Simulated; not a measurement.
# Ca2Ga2, PBE: a self-consistent calculation at fixed positions

Program: an electronic-structure code (development build), plane waves with its own PAW datasets. The cell is a known structure type with other elements put in, at an estimated volume. It was generated, and needn't be a real material.

## Input

Lengths are in Å, energies in eV and positions fractional. Keys for the starting density, mixing and convergence are left out.

```yaml
crystal:
  lattice:
    - [4.748836, 0.0, 0.0]
    - [2.374418, -5.63334, 0.0]
    - [0.0, 0.0, -3.901639]
  atoms:
    - { symbol: Ca, position: [0.14, 0.72, 0.75] }
    - { symbol: Ca, position: [0.86, 0.28, 0.25] }
    - { symbol: Ga, position: [0.438, 0.124, 0.75] }
    - { symbol: Ga, position: [0.562, 0.876, 0.25] }
kpoints:
  mp_grid: { grid: [4, 3, 5], shift: [0.0, 0.5, 0.5] }
magnetization:
  spin_polarized: false
scf:
  occupations: { method: methfessel_paxton, width: 0.0982 }
  lower_state_search: "off"
hamiltonian:
  pseudopotentials: { kind: paw }
  xc: pbe
basis:
  ecutwfc: 420
```

## Result

- Free energy: -11201.2478 eV per cell, -2800.3120 eV per atom (its zero depends on the PAW datasets)
- Energy extrapolated to zero smearing: -11201.2475 eV per cell
- Valence electrons: 46
- k-points at the start of the run: 21
- Spin: not polarised

Electrons near each atom are the smooth valence density's integral over a sphere (radii in Å: Ca 1.40, Ga 1.40). The spheres may overlap, only waves up to 11 Å⁻¹ are summed, and the values aren't ionic charges.

| Atom | Electrons |
|---|---|
| Ca 1 | 8.39 |
| Ca 2 | 8.39 |
| Ga 3 | 12.16 |
| Ga 4 | 12.16 |

Long-wave Fourier components of the smooth valence density, as its integral over the cell times exp(-iG·r), in electrons:

| h k l | d, Å | Re | Im |
|---|---|---|---|
| 0 1 0 | 5.633 | 13.5 | 0.00 |
| 1 0 0 | 4.376 | -10.8 | 0.00 |
| 1 1 0 | 4.376 | -10.8 | 0.00 |
| 0 1 1 | 3.208 | 1.70 | 0.00 |
| 0 1 -1 | 3.208 | -1.70 | 0.00 |
| 1 2 0 | 2.946 | -16.6 | 0.00 |
| 1 -1 0 | 2.946 | -16.6 | 0.00 |
| 1 0 1 | 2.912 | 15.2 | 0.00 |
| 1 0 -1 | 2.912 | -15.2 | 0.00 |
| 1 1 1 | 2.912 | -15.2 | 0.00 |
| 1 1 -1 | 2.912 | 15.2 | 0.00 |
| 0 2 0 | 2.817 | -9.68 | 0.00 |
| 2 1 0 | 2.374 | 24.5 | 0.00 |
| 1 2 1 | 2.351 | -18.5 | 0.00 |

This state isn't known to be the ground state.
